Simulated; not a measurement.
# Cu5Gd, PBE: a self-consistent calculation at fixed positions

Program: an electronic-structure code (development build), plane waves with its own PAW datasets. The cell matches entry 2311047 of the Crystallography Open Database, at 1.020 times its volume per atom.

## Input

Lengths are in Å, energies in eV and positions fractional. Keys for the starting density, mixing and convergence are left out.

```yaml
crystal:
  lattice:
    - [5.05033634, 0.0, 0.0]
    - [-2.52516817, 4.37372412, 0.0]
    - [0.0, 0.0, 4.14353023]
  atoms:
    - { symbol: Cu, position: [0.3333, 0.6667, 0.0] }
    - { symbol: Cu, position: [0.6666, 0.3333, 0.0] }
    - { symbol: Gd, position: [0.0, 0.0, 0.0] }
    - { symbol: Cu, position: [0.5, 0.0, 0.5] }
    - { symbol: Cu, position: [0.5, 0.5, 0.5] }
    - { symbol: Cu, position: [0.0, 0.5, 0.5] }
kpoints:
  mp_grid: { grid: [4, 4, 4], shift: [0.0, 0.0, 0.0] }
magnetization:
  spin_polarized: true
scf:
  occupations: { method: gaussian, width: 0.2982 }
hamiltonian:
  pseudopotentials: { kind: paw }
  xc: pbe
basis:
  ecutwfc: 420
```

## Result

- Free energy: -42459.2544 eV per cell, -7076.5424 eV per atom (its zero depends on the PAW datasets)
- Energy extrapolated to zero smearing: -42459.1607 eV per cell
- Valence electrons: 113
- k-points at the start of the run: 21
- Spin: collinear
- Total spin moment of the cell: about 7.3 μB

Electrons near each atom are the smooth valence density's integral over a sphere (radii in Å: Cu 1.40, Gd 1.40). The spheres may overlap, only waves up to 11 Å⁻¹ are summed, and the values aren't ionic charges. The spin moments are the program's own, from other spheres that don't overlap.

| Atom | Electrons | Spin moment, μB |
|---|---|---|
| Cu 1 | 18.76 | 0.02 |
| Cu 2 | 18.76 | 0.02 |
| Gd 3 | 15.74 | 6.97 |
| Cu 4 | 18.81 | 0.03 |
| Cu 5 | 18.81 | 0.03 |
| Cu 6 | 18.81 | 0.03 |

Long-wave Fourier components of the smooth valence density, as its integral over the cell times exp(-iG·r), in electrons:

| h k l | d, Å | Re | Im |
|---|---|---|---|
| 0 1 0 | 4.374 | -19.8 | 0.00 |
| 1 0 0 | 4.374 | -19.8 | -0.01 |
| 1 -1 0 | 4.374 | -19.8 | -0.01 |
| 0 0 1 | 4.144 | -3.29 | 0.00 |
| 0 1 1 | 3.008 | 10.4 | 0.00 |
| 0 1 -1 | 3.008 | 10.4 | 0.00 |
| 1 0 1 | 3.008 | 10.4 | 0.00 |
| 1 0 -1 | 3.008 | 10.4 | 0.00 |
| 1 -1 1 | 3.008 | 10.4 | 0.00 |
| 1 -1 -1 | 3.008 | 10.4 | 0.00 |
| 1 1 0 | 2.525 | 22.1 | 0.01 |
| 1 -2 0 | 2.525 | 22.1 | 0.01 |
| 2 -1 0 | 2.525 | 22.1 | 0.02 |
| 0 2 0 | 2.187 | 31.6 | 0.00 |

This state isn't known to be the ground state.
